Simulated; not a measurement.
# Cs4Fe2F12Na2, a composed functional: a self-consistent calculation at fixed positions

Program: an electronic-structure code (development build), plane waves with its own PAW datasets. The cell is strained, with displaced atoms. It was generated, and needn't be a real material.

## Input

Lengths are in Å, energies in eV and positions fractional. Keys for the starting density, mixing and convergence are left out.

```yaml
crystal:
  lattice:
    - [-4.304343, -0.008456, 4.346596]
    - [4.27736, 0.009584, 4.319612]
    - [0.01804, 8.732242, 0.001128]
  atoms:
    - { symbol: Cs, position: [0.998887, 0.510557, 0.248988] }
    - { symbol: Cs, position: [0.498291, 0.994145, 0.74929] }
    - { symbol: Cs, position: [0.996804, 0.5068, 0.746806] }
    - { symbol: Cs, position: [0.504401, 0.000689, 0.252273] }
    - { symbol: Fe, position: [0.003444, 0.998809, 0.995122] }
    - { symbol: Fe, position: [0.490341, 0.502865, 0.494214] }
    - { symbol: F, position: [0.271194, 0.730924, 0.499157] }
    - { symbol: F, position: [0.783185, 0.217848, 0.99762] }
    - { symbol: F, position: [0.0026, 0.996272, 0.22519] }
    - { symbol: F, position: [0.507638, 0.505007, 0.717472] }
    - { symbol: F, position: [0.227092, 0.775873, 0.003037] }
    - { symbol: F, position: [0.720681, 0.277011, 0.500171] }
    - { symbol: F, position: [0.998041, 0.005895, 0.772457] }
    - { symbol: F, position: [0.507263, 0.497509, 0.284585] }
    - { symbol: F, position: [0.222091, 0.225262, 0.010532] }
    - { symbol: F, position: [0.710821, 0.721592, 0.498208] }
    - { symbol: F, position: [0.27511, 0.269732, 0.499171] }
    - { symbol: F, position: [0.775861, 0.78183, 0.006793] }
    - { symbol: Na, position: [0.999488, 0.995441, 0.500414] }
    - { symbol: Na, position: [0.496702, 0.496912, 0.998671] }
kpoints:
  mp_grid: { grid: [3, 3, 2], shift: [0.0, 0.5, 0.5] }
magnetization:
  spin_polarized: false
scf:
  occupations: { method: fermi_dirac }
  lower_state_search: "off"
hamiltonian:
  pseudopotentials: { kind: paw }
  xc: { exchange: r2scan, correlation: pbe }
basis:
  ecutwfc: 500
```

## Result

- Free energy: -44426.5839 eV per cell, -2221.3292 eV per atom (its zero depends on the PAW datasets)
- Energy extrapolated to zero smearing: -44426.3172 eV per cell
- Valence electrons: 170
- k-points at the start of the run: 9
- Spin: not polarised

Electrons near each atom are the smooth valence density's integral over a sphere (radii in Å: Cs 1.40, Fe 1.40, F 0.96, Na 1.40). The spheres may overlap, only waves up to 11 Å⁻¹ are summed, and the values aren't ionic charges.

| Atom | Electrons |
|---|---|
| Cs 1 | 6.73 |
| Cs 2 | 6.73 |
| Cs 3 | 6.73 |
| Cs 4 | 6.73 |
| Fe 5 | 16.26 |
| Fe 6 | 16.44 |
| F 7 | 6.75 |
| F 8 | 6.75 |
| F 9 | 6.73 |
| F 10 | 6.74 |
| F 11 | 6.75 |
| F 12 | 6.74 |
| F 13 | 6.74 |
| F 14 | 6.77 |
| F 15 | 6.74 |
| F 16 | 6.75 |
| F 17 | 6.74 |
| F 18 | 6.74 |
| Na 19 | 8.26 |
| Na 20 | 8.22 |

Long-wave Fourier components of the smooth valence density, as the integral over the cell of the density times exp(-iG·r), in electrons:

| h k l | d, Å | Re | Im |
|---|---|---|---|
| 0 0 1 | 8.732 | -1.13 | -0.89 |
| 1 0 0 | 6.117 | -0.13 | -0.66 |
| 0 1 0 | 6.079 | 0.92 | 1.36 |
| 1 0 -1 | 5.016 | 26.1 | -0.41 |
| 1 0 1 | 5.003 | 25.2 | 1.03 |
| 0 1 1 | 4.996 | 25.1 | 0.19 |
| 0 1 -1 | 4.982 | 24.8 | -1.21 |
| 0 0 2 | 4.366 | 47.4 | 0.47 |
| 1 1 0 | 4.333 | 47.4 | -0.37 |
| 1 -1 0 | 4.291 | 47.3 | 0.18 |
| 1 1 1 | 3.882 | 0.32 | 1.05 |
| 1 1 -1 | 3.881 | -1.64 | -0.39 |
| 1 -1 -1 | 3.857 | 0.51 | 0.95 |
| 1 -1 1 | 3.845 | -1.20 | -0.35 |

This state isn't known to be the ground state. Spin polarisation was switched off, and a magnetic state may lie much lower.
